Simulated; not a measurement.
# H2S, a composed functional: a self-consistent calculation at fixed positions

Program: an electronic-structure code (development build), plane waves with its own PAW datasets. The cell is a known structure type with other elements put in, at an estimated volume, with no exact symmetry. It was generated, and needn't be a real material.

## Input

Lengths are in Å, energies in eV and positions fractional. Keys for the starting density, mixing and convergence are left out.

```yaml
crystal:
  lattice:
    - [0.06658993, 2.81796234, 2.8114259]
    - [2.78135671, 0.06346055, 2.81455628]
    - [2.80188095, 2.84161596, 0.0429363]
  atoms:
    - { symbol: H, position: [0.221139, 0.187725, 0.298065] }
    - { symbol: H, position: [0.704094, 0.772848, 0.798914] }
    - { symbol: S, position: [0.992511, 0.019162, 0.005811] }
kpoints:
  mp_grid: { grid: [6, 6, 6], shift: [0.5, 0.5, 0.5] }
magnetization:
  spin_polarized: false
scf:
  occupations: { method: fermi_dirac }
  lower_state_search: "off"
hamiltonian:
  pseudopotentials: { kind: paw }
  xc: { exchange: r2scan, correlation: pbe }
basis:
  ecutwfc: 500
```

## Result

- Free energy: -933.4461 eV per cell, -311.1487 eV per atom (its zero depends on the PAW datasets)
- Energy extrapolated to zero smearing: -933.4409 eV per cell
- Valence electrons: 8
- k-points at the start of the run: 108
- Spin: not polarised

Electrons near each atom are the smooth valence density's integral over a sphere (radii in Å: H 0.66, S 1.32). The spheres may overlap, only waves up to 11 Å⁻¹ are summed, and the values aren't ionic charges.

| Atom | Electrons |
|---|---|
| H 1 | 0.38 |
| H 2 | 0.37 |
| S 3 | 4.88 |

Long-wave Fourier components of the smooth valence density, as the integral over the cell of the density times exp(-iG·r), in electrons:

| h k l | d, Å | Re | Im |
|---|---|---|---|
| 1 1 1 | 3.280 | 2.66 | -0.34 |
| 0 0 1 | 3.213 | 2.80 | -0.09 |
| 0 1 0 | 3.182 | 2.99 | -0.30 |
| 1 0 0 | 3.176 | 2.70 | 0.10 |
| 1 0 1 | 2.797 | 1.27 | 0.09 |
| 1 1 0 | 2.791 | 1.32 | -0.56 |
| 0 1 1 | 2.757 | 1.23 | -0.16 |
| 1 1 2 | 1.995 | 1.24 | -0.25 |
| 2 1 1 | 1.989 | 1.22 | 0.17 |
| 1 2 1 | 1.978 | 1.12 | -0.02 |
| 0 1 -1 | 1.962 | 1.09 | 0.22 |
| 1 0 -1 | 1.946 | 1.04 | 0.38 |
| 1 -1 0 | 1.933 | 1.07 | 0.16 |
| 2 1 2 | 1.708 | 0.33 | 0.02 |

This state isn't known to be the ground state.
